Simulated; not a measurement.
# La2Co2Se6, PBE: a self-consistent calculation at fixed positions

Program: an electronic-structure code (development build), plane waves with its own PAW datasets. The cell is a slab in vacuum. It was generated, and needn't be a real material.

## Input

Lengths are in Å, energies in eV and positions fractional. Keys for the starting density, mixing and convergence are left out.

```yaml
crystal:
  lattice:
    - [6.765085, 0.0, 0.0]
    - [3.513697, -5.653313, 0.0]
    - [0.0, 0.0, 13.452677]
  atoms:
    - { symbol: La, position: [0.511174, 0.433217, 0.26364] }
    - { symbol: La, position: [0.760067, 0.838364, 0.035234] }
    - { symbol: Co, position: [0.164541, 0.128612, 0.158055] }
    - { symbol: Co, position: [0.832658, 0.757057, 0.386627] }
    - { symbol: Se, position: [0.84647, 0.259231, 0.068043] }
    - { symbol: Se, position: [0.343043, 0.744751, 0.082435] }
    - { symbol: Se, position: [0.916572, 0.006714, 0.258721] }
    - { symbol: Se, position: [0.4419, 0.981145, 0.290196] }
    - { symbol: Se, position: [0.899272, 0.500736, 0.232557] }
    - { symbol: Se, position: [0.351783, 0.290394, 0.060842] }
kpoints:
  mp_grid: { grid: [3, 3, 1], shift: [0.5, 0.5, 0.0] }
magnetization:
  spin_polarized: false
scf:
  occupations: { method: fermi_dirac }
  lower_state_search: "off"
hamiltonian:
  pseudopotentials: { kind: paw }
  xc: pbe
basis:
  ecutwfc: 420
```

## Result

- Free energy: -55570.5640 eV per cell, -5557.0564 eV per atom (its zero depends on the PAW datasets)
- Energy extrapolated to zero smearing: -55570.3755 eV per cell
- Valence electrons: 152
- k-points at the start of the run: 5
- Spin: not polarised

Electrons near each atom are the smooth valence density's integral over a sphere (radii in Å: La 1.40, Co 1.39, Se 1.40). The spheres may overlap, only waves up to 11 Å⁻¹ are summed, and the values aren't ionic charges.

| Atom | Electrons |
|---|---|
| La 1 | 8.21 |
| La 2 | 8.12 |
| Co 3 | 17.02 |
| Co 4 | 16.10 |
| Se 5 | 15.07 |
| Se 6 | 14.97 |
| Se 7 | 15.02 |
| Se 8 | 14.94 |
| Se 9 | 15.04 |
| Se 10 | 15.02 |

Long-wave Fourier components of the smooth valence density, as its integral over the cell times exp(-iG·r), in electrons:

| h k l | d, Å | Re | Im |
|---|---|---|---|
| 0 0 1 | 13.453 | 45.1 | -104 |
| 0 0 2 | 6.726 | -18.9 | -29.6 |
| 1 1 0 | 5.864 | -13.2 | -13.1 |
| 1 0 0 | 5.746 | 10.4 | 7.15 |
| 0 1 0 | 5.653 | 17.7 | -5.17 |
| 1 1 1 | 5.376 | 0.00 | -3.96 |
| 1 1 -1 | 5.376 | 29.1 | -23.8 |
| 1 0 1 | 5.284 | 1.31 | -29.5 |
| 1 0 -1 | 5.284 | -9.10 | -7.22 |
| 0 1 1 | 5.212 | -4.33 | -39.6 |
| 0 1 -1 | 5.212 | 2.93 | -9.56 |
| 0 0 3 | 4.484 | 17.0 | -15.2 |
| 1 1 2 | 4.420 | -18.9 | -5.87 |
| 1 1 -2 | 4.420 | 28.1 | 32.4 |

This state isn't known to be the ground state.
